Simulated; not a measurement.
# Ga6Tl4, PBE: a self-consistent calculation at fixed positions

Program: an electronic-structure code (development build), plane waves with its own PAW datasets. The cell is a known structure type with other elements put in, then strained and with its atoms displaced. It was generated, and needn't be a real material.

## Input

Lengths are in Å, energies in eV and positions fractional. Keys for the starting density, mixing and convergence are left out.

```yaml
crystal:
  lattice:
    - [6.221045, 0.08377, 0.06392]
    - [0.08377, 6.347192, -0.100179]
    - [0.06392, -0.100179, 6.390088]
  atoms:
    - { symbol: Ga, position: [0.017274, 0.505231, 0.465991] }
    - { symbol: Ga, position: [0.990192, 0.519195, 0.005767] }
    - { symbol: Ga, position: [0.497656, 0.989274, 0.491797] }
    - { symbol: Ga, position: [0.974478, 0.996013, 0.496383] }
    - { symbol: Ga, position: [0.504872, 0.989051, 0.003453] }
    - { symbol: Ga, position: [0.508145, 0.48857, 0.993841] }
    - { symbol: Tl, position: [0.262789, 0.26624, 0.247041] }
    - { symbol: Tl, position: [0.240346, 0.729972, 0.741925] }
    - { symbol: Tl, position: [0.751987, 0.727981, 0.235939] }
    - { symbol: Tl, position: [0.743146, 0.256334, 0.744554] }
kpoints:
  mp_grid: { grid: [3, 3, 3], shift: [0.5, 0.0, 0.5] }
magnetization:
  spin_polarized: false
scf:
  occupations: { method: fermi_dirac }
  lower_state_search: "off"
hamiltonian:
  pseudopotentials: { kind: paw }
  xc: pbe
basis:
  ecutwfc: 420
```

## Result

- Free energy: -68470.0884 eV per cell, -6847.0088 eV per atom (its zero depends on the PAW datasets)
- Energy extrapolated to zero smearing: -68470.0036 eV per cell
- Valence electrons: 130
- k-points at the start of the run: 14
- Spin: not polarised

Electrons near each atom are the smooth valence density's integral over a sphere (radii in Å: Ga 1.40, Tl 1.40). The spheres may overlap, only waves up to 11 Å⁻¹ are summed, and the values aren't ionic charges.

| Atom | Electrons |
|---|---|
| Ga 1 | 12.07 |
| Ga 2 | 12.09 |
| Ga 3 | 11.89 |
| Ga 4 | 11.91 |
| Ga 5 | 11.92 |
| Ga 6 | 12.08 |
| Tl 7 | 11.51 |
| Tl 8 | 11.41 |
| Tl 9 | 11.61 |
| Tl 10 | 11.46 |

Long-wave Fourier components of the smooth valence density, as its integral over the cell times exp(-iG·r), in electrons:

| h k l | d, Å | Re | Im |
|---|---|---|---|
| 0 0 1 | 6.387 | 0.51 | -3.57 |
| 0 1 0 | 6.343 | -4.43 | 2.71 |
| 1 0 0 | 6.218 | -0.77 | 2.15 |
| 0 1 -1 | 4.574 | -22.0 | -1.52 |
| 1 0 1 | 4.503 | -21.4 | 0.23 |
| 1 1 0 | 4.502 | -21.5 | 5.40 |
| 0 1 1 | 4.431 | -21.4 | 2.33 |
| 1 0 -1 | 4.410 | -20.8 | 3.64 |
| 1 -1 0 | 4.381 | -21.3 | -0.75 |
| 1 1 -1 | 3.693 | -0.94 | -38.5 |
| 1 -1 1 | 3.676 | 0.87 | -34.6 |
| 1 1 1 | 3.667 | -2.53 | 34.1 |
| 1 -1 -1 | 3.553 | 2.20 | 24.2 |
| 0 0 2 | 3.193 | 26.0 | 2.10 |

This state isn't known to be the ground state.
